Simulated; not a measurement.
# Cl6Am2, PBE: a self-consistent calculation at fixed positions

Program: an electronic-structure code (development build), plane waves with its own PAW datasets. The cell matches entry 2106266 of the Crystallography Open Database, at 1.033 times its volume per atom.

## Input

Lengths are in Å, energies in eV and positions fractional. Keys for the starting density, mixing and convergence are left out.

```yaml
crystal:
  lattice:
    - [7.461314, 0.0, 0.0]
    - [-3.730657, 6.461688, 0.0]
    - [0.0, 0.0, 4.259276]
  atoms:
    - { symbol: Cl, position: [0.3877, 0.3019, 0.25] }
    - { symbol: Cl, position: [0.0858, 0.3877, 0.75] }
    - { symbol: Cl, position: [0.6981, 0.0858, 0.25] }
    - { symbol: Cl, position: [0.6123, 0.6981, 0.75] }
    - { symbol: Cl, position: [0.9142, 0.6123, 0.25] }
    - { symbol: Cl, position: [0.3019, 0.9142, 0.75] }
    - { symbol: Am, position: [0.3333, 0.6667, 0.25], spin: 6.0 }
    - { symbol: Am, position: [0.6666, 0.3333, 0.75], spin: 6.0 }
kpoints:
  mp_grid: { grid: [3, 3, 4], shift: [0.0, 0.0, 0.5] }
magnetization:
  spin_polarized: true
scf:
  occupations: { method: fermi_dirac, width: 0.0251 }
hamiltonian:
  pseudopotentials: { kind: paw }
  xc: pbe
basis:
  ecutwfc: 420
```

## Result

- Free energy: -37722.6778 eV per cell, -4715.3347 eV per atom (its zero depends on the PAW datasets)
- Energy extrapolated to zero smearing: -37722.6626 eV per cell
- Valence electrons: 76
- k-points at the start of the run: 10
- Spin: collinear
- Total spin moment of the cell: about 12.0 μB

Electrons near each atom are the smooth valence density's integral over a sphere (radii in Å: Cl 1.28, Am 1.40). The spheres may overlap, only waves up to 11 Å⁻¹ are summed, and the values aren't ionic charges. The spin moments are the program's own, from other spheres that don't overlap.

| Atom | Electrons | Spin moment, μB |
|---|---|---|
| Cl 1 | 6.23 | -0.05 |
| Cl 2 | 6.23 | -0.05 |
| Cl 3 | 6.23 | -0.05 |
| Cl 4 | 6.23 | -0.05 |
| Cl 5 | 6.23 | -0.05 |
| Cl 6 | 6.23 | -0.05 |
| Am 7 | 14.16 | 5.88 |
| Am 8 | 14.16 | 5.88 |

Long-wave Fourier components of the smooth valence density, as the integral over the cell of the density times exp(-iG·r), in electrons:

| h k l | d, Å | Re | Im |
|---|---|---|---|
| 0 1 0 | 6.462 | -16.7 | 0.00 |
| 1 0 0 | 6.462 | -16.7 | 0.00 |
| 1 -1 0 | 6.462 | -16.7 | 0.00 |
| 1 1 0 | 3.731 | 10.8 | 0.01 |
| 1 -2 0 | 3.731 | 10.8 | 0.01 |
| 2 -1 0 | 3.731 | 10.8 | 0.01 |
| 0 1 1 | 3.556 | 10.4 | 0.00 |
| 0 1 -1 | 3.556 | -10.4 | 0.00 |
| 1 0 1 | 3.556 | -10.4 | -0.01 |
| 1 0 -1 | 3.556 | 10.4 | 0.01 |
| 1 -1 1 | 3.556 | 10.4 | 0.01 |
| 1 -1 -1 | 3.556 | -10.4 | -0.01 |
| 0 2 0 | 3.231 | -10.4 | 0.00 |
| 2 0 0 | 3.231 | -10.4 | -0.01 |

This state isn't known to be the ground state. An open f shell has many self-consistent states, and a run often ends in a higher one.
